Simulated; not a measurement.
# BiBa2, a composed functional: a self-consistent calculation at fixed positions

Program: an electronic-structure code (development build), plane waves with its own PAW datasets. The cell is a known structure type with other elements put in, at an estimated volume. It was generated, and needn't be a real material.

## Input

Lengths are in Å, energies in eV and positions fractional. Keys for the starting density, mixing and convergence are left out.

```yaml
crystal:
  lattice:
    - [0.0, 4.458528, 0.0]
    - [4.458528, 0.0, 0.0]
    - [2.229264, 2.229264, -7.931838]
  atoms:
    - { symbol: Bi, position: [0.0, 0.0, 0.0] }
    - { symbol: Ba, position: [0.37, 0.37, 0.26] }
    - { symbol: Ba, position: [0.63, 0.63, 0.74] }
kpoints:
  mp_grid: { grid: [3, 3, 1], shift: [0, 0, 0] }
magnetization:
  spin_polarized: false
scf:
  occupations: { method: fermi_dirac }
hamiltonian:
  pseudopotentials: { kind: paw }
  xc:
    exchange: pbe
    correlation: pbe
    exx: { coeff: 0.177, omega: 0.282 }
basis:
  ecutwfc: 420
```

## Result

The hybrid ran on the mesh above. Its free energy and density were then corrected to a 4×4×3 mesh, by adding the change that a PBE run showed between the two meshes.

- Free energy: -24307.0408 eV per cell, -8102.3469 eV per atom (its zero depends on the PAW datasets)
- Valence electrons: 35
- k-points at the start of the run: 4
- Spin: not polarised

Electrons near each atom are the smooth valence density's integral over a sphere (radii in Å: Bi 1.40, Ba 1.40). The spheres may overlap, only waves up to 11 Å⁻¹ are summed, and the values aren't ionic charges.

| Atom | Electrons |
|---|---|
| Bi 1 | 12.89 |
| Ba 2 | 7.32 |
| Ba 3 | 7.32 |

Long-wave Fourier components of the smooth valence density, as its integral over the cell times exp(-iG·r), in electrons:

| h k l | d, Å | Re | Im |
|---|---|---|---|
| 0 0 1 | 7.932 | 12.7 | 0.00 |
| 0 1 0 | 4.292 | 3.30 | 0.00 |
| 0 1 1 | 4.292 | 3.30 | 0.00 |
| 1 0 0 | 4.292 | 3.30 | 0.00 |
| 1 0 1 | 4.292 | 3.30 | 0.00 |
| 0 0 2 | 3.966 | 0.16 | 0.00 |
| 0 1 2 | 3.409 | 15.4 | 0.00 |
| 0 1 -1 | 3.409 | 15.4 | 0.00 |
| 1 0 2 | 3.409 | 15.4 | 0.00 |
| 1 0 -1 | 3.409 | 15.4 | 0.00 |
| 1 1 1 | 3.153 | 15.8 | 0.00 |
| 1 -1 0 | 3.153 | 15.8 | 0.00 |
| 1 1 0 | 2.930 | 7.11 | 0.00 |
| 1 1 2 | 2.930 | 7.12 | 0.00 |

This state isn't known to be the ground state.
